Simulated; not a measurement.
# Ca3Se4O16, PBE: a self-consistent calculation at fixed positions

Program: an electronic-structure code (development build), plane waves with its own PAW datasets. The cell is a crystal's, with a point defect. It was generated, and needn't be a real material.

## Input

Lengths are in Å, energies in eV and positions fractional. Keys for the starting density, mixing and convergence are left out.

```yaml
crystal:
  lattice:
    - [-7.187469, -3.686726, 3.253067]
    - [6.976183, -3.485513, 3.004515]
    - [-0.005151, 3.766285, 3.33065]
  atoms:
    - { symbol: Ca, position: [0.299199, 0.054929, 0.348657] }
    - { symbol: Ca, position: [0.200317, 0.455413, 0.656222] }
    - { symbol: Ca, position: [0.702092, 0.950177, 0.649747] }
    - { symbol: Se, position: [0.951298, 0.201339, 0.156355] }
    - { symbol: Se, position: [0.452658, 0.700826, 0.156557] }
    - { symbol: Se, position: [0.549575, 0.295893, 0.849677] }
    - { symbol: Se, position: [0.043834, 0.790967, 0.841425] }
    - { symbol: O, position: [0.797483, 0.050943, 0.195611] }
    - { symbol: O, position: [0.296906, 0.548853, 0.188058] }
    - { symbol: O, position: [0.969352, 0.216691, 0.844505] }
    - { symbol: O, position: [0.471389, 0.719215, 0.843443] }
    - { symbol: O, position: [0.705033, 0.458251, 0.801738] }
    - { symbol: O, position: [0.205472, 0.9502, 0.811015] }
    - { symbol: O, position: [0.529668, 0.280185, 0.165536] }
    - { symbol: O, position: [0.024831, 0.780077, 0.150045] }
    - { symbol: O, position: [0.107624, 0.183386, 0.297884] }
    - { symbol: O, position: [0.609572, 0.689174, 0.294097] }
    - { symbol: O, position: [0.937336, 0.35771, 0.292098] }
    - { symbol: O, position: [0.436773, 0.853887, 0.298895] }
    - { symbol: O, position: [0.556072, 0.135007, 0.70729] }
    - { symbol: O, position: [0.06451, 0.641032, 0.711617] }
    - { symbol: O, position: [0.385353, 0.309669, 0.698894] }
    - { symbol: O, position: [0.893057, 0.813354, 0.698697] }
kpoints:
  mp_grid: { grid: [3, 3, 4], shift: [0.0, 0.0, 0.0] }
magnetization:
  spin_polarized: false
scf:
  occupations: { method: fermi_dirac }
  lower_state_search: "off"
hamiltonian:
  pseudopotentials: { kind: paw }
  xc: pbe
basis:
  ecutwfc: 420
```

## Result

- Free energy: -36386.8633 eV per cell, -1582.0375 eV per atom (its zero depends on the PAW datasets)
- Energy extrapolated to zero smearing: -36386.6087 eV per cell
- Valence electrons: 190
- k-points at the start of the run: 19
- Spin: not polarised

Electrons near each atom are the smooth valence density's integral over a sphere (radii in Å: Ca 1.40, Se 1.40, O 0.95). The spheres may overlap, only waves up to 11 Å⁻¹ are summed, and the values aren't ionic charges.

| Atom | Electrons |
|---|---|
| Ca 1 | 8.39 |
| Ca 2 | 8.38 |
| Ca 3 | 8.38 |
| Se 4 | 20.58 |
| Se 5 | 20.66 |
| Se 6 | 19.62 |
| Se 7 | 20.57 |
| O 8 | 6.06 |
| O 9 | 6.05 |
| O 10 | 5.87 |
| O 11 | 5.85 |
| O 12 | 5.79 |
| O 13 | 5.92 |
| O 14 | 5.78 |
| O 15 | 5.82 |
| O 16 | 5.96 |
| O 17 | 5.92 |
| O 18 | 6.03 |
| O 19 | 6.12 |
| O 20 | 6.06 |
| O 21 | 6.16 |
| O 22 | 5.85 |
| O 23 | 5.93 |

Long-wave Fourier components of the smooth valence density, as its integral over the cell times exp(-iG·r), in electrons:

| h k l | d, Å | Re | Im |
|---|---|---|---|
| 1 0 0 | 8.017 | -2.29 | -7.88 |
| 0 1 0 | 7.690 | 7.90 | -2.05 |
| 1 -1 0 | 7.076 | -0.03 | 8.70 |
| 0 0 1 | 4.986 | 23.7 | 5.86 |
| 1 1 0 | 4.716 | 23.0 | 6.32 |
| 1 0 -1 | 4.449 | 6.37 | 1.38 |
| 0 1 -1 | 4.410 | -1.51 | 7.05 |
| 2 -1 0 | 4.297 | -6.45 | 2.04 |
| 1 -2 0 | 4.145 | 2.80 | -6.25 |
| 1 -1 1 | 4.091 | 43.9 | -4.93 |
| 1 -1 -1 | 4.061 | -45.4 | -2.83 |
| 1 0 1 | 4.047 | -3.10 | 6.10 |
| 2 0 0 | 4.008 | 44.3 | -2.61 |
| 0 1 1 | 3.989 | -7.36 | -4.07 |

This state isn't known to be the ground state.
